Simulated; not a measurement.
# Mo2SrSb2, a composed functional: a self-consistent calculation at fixed positions

Program: an electronic-structure code (development build), plane waves with its own PAW datasets. The cell is a known structure type with other elements put in, at an estimated volume. It was generated, and needn't be a real material.

## Input

Lengths are in Å, energies in eV and positions fractional. Keys for the starting density, mixing and convergence are left out.

```yaml
crystal:
  lattice:
    - [2.241837, 3.882972, 0.0]
    - [-2.241837, 3.882972, 0.0]
    - [0.0, 0.0, 7.688008]
  atoms:
    - { symbol: Mo, position: [0.3333, 0.3334, 0.6311] }
    - { symbol: Mo, position: [0.6667, 0.6666, 0.3689] }
    - { symbol: Sr, position: [0.0, 0.0, 0.0] }
    - { symbol: Sb, position: [0.3333, 0.3334, 0.2688] }
    - { symbol: Sb, position: [0.6667, 0.6666, 0.7312] }
kpoints:
  mp_grid: { grid: [5, 5, 3], shift: [0.0, 0.0, 0.5] }
magnetization:
  spin_polarized: false
scf:
  occupations: { method: methfessel_paxton, width: 0.0548 }
  lower_state_search: "off"
hamiltonian:
  pseudopotentials: { kind: paw }
  xc: { exchange: { rpw86: 0.85, rpbe: 0.15 }, correlation: pbe }
basis:
  ecutwfc: 420
```

## Result

- Free energy: -26617.1244 eV per cell, -5323.4249 eV per atom (its zero depends on the PAW datasets)
- Energy extrapolated to zero smearing: -26617.1248 eV per cell
- Valence electrons: 68
- k-points at the start of the run: 24
- Spin: not polarised

Electrons near each atom are the smooth valence density's integral over a sphere (radii in Å: Mo 1.40, Sr 1.40, Sb 1.40). The spheres may overlap, only waves up to 11 Å⁻¹ are summed, and the values aren't ionic charges.

| Atom | Electrons |
|---|---|
| Mo 1 | 12.50 |
| Mo 2 | 12.50 |
| Sr 3 | 8.06 |
| Sb 4 | 13.40 |
| Sb 5 | 13.40 |

Long-wave Fourier components of the smooth valence density, as its integral over the cell times exp(-iG·r), in electrons:

| h k l | d, Å | Re | Im |
|---|---|---|---|
| 0 0 1 | 7.688 | -11.8 | 0.00 |
| 0 1 0 | 3.883 | -14.4 | 0.00 |
| 1 0 0 | 3.883 | -14.4 | 0.00 |
| 1 1 0 | 3.883 | -14.4 | 0.00 |
| 0 0 2 | 3.844 | -16.2 | 0.00 |
| 0 1 1 | 3.466 | 6.67 | 0.00 |
| 0 1 -1 | 3.466 | 18.4 | 0.00 |
| 1 0 1 | 3.466 | 6.66 | 0.00 |
| 1 0 -1 | 3.466 | 18.4 | 0.00 |
| 1 1 1 | 3.466 | 18.4 | 0.00 |
| 1 1 -1 | 3.466 | 6.66 | 0.00 |
| 0 1 2 | 2.732 | 4.10 | 0.00 |
| 0 1 -2 | 2.732 | 21.2 | 0.00 |
| 1 0 2 | 2.732 | 4.08 | 0.00 |

This state isn't known to be the ground state.
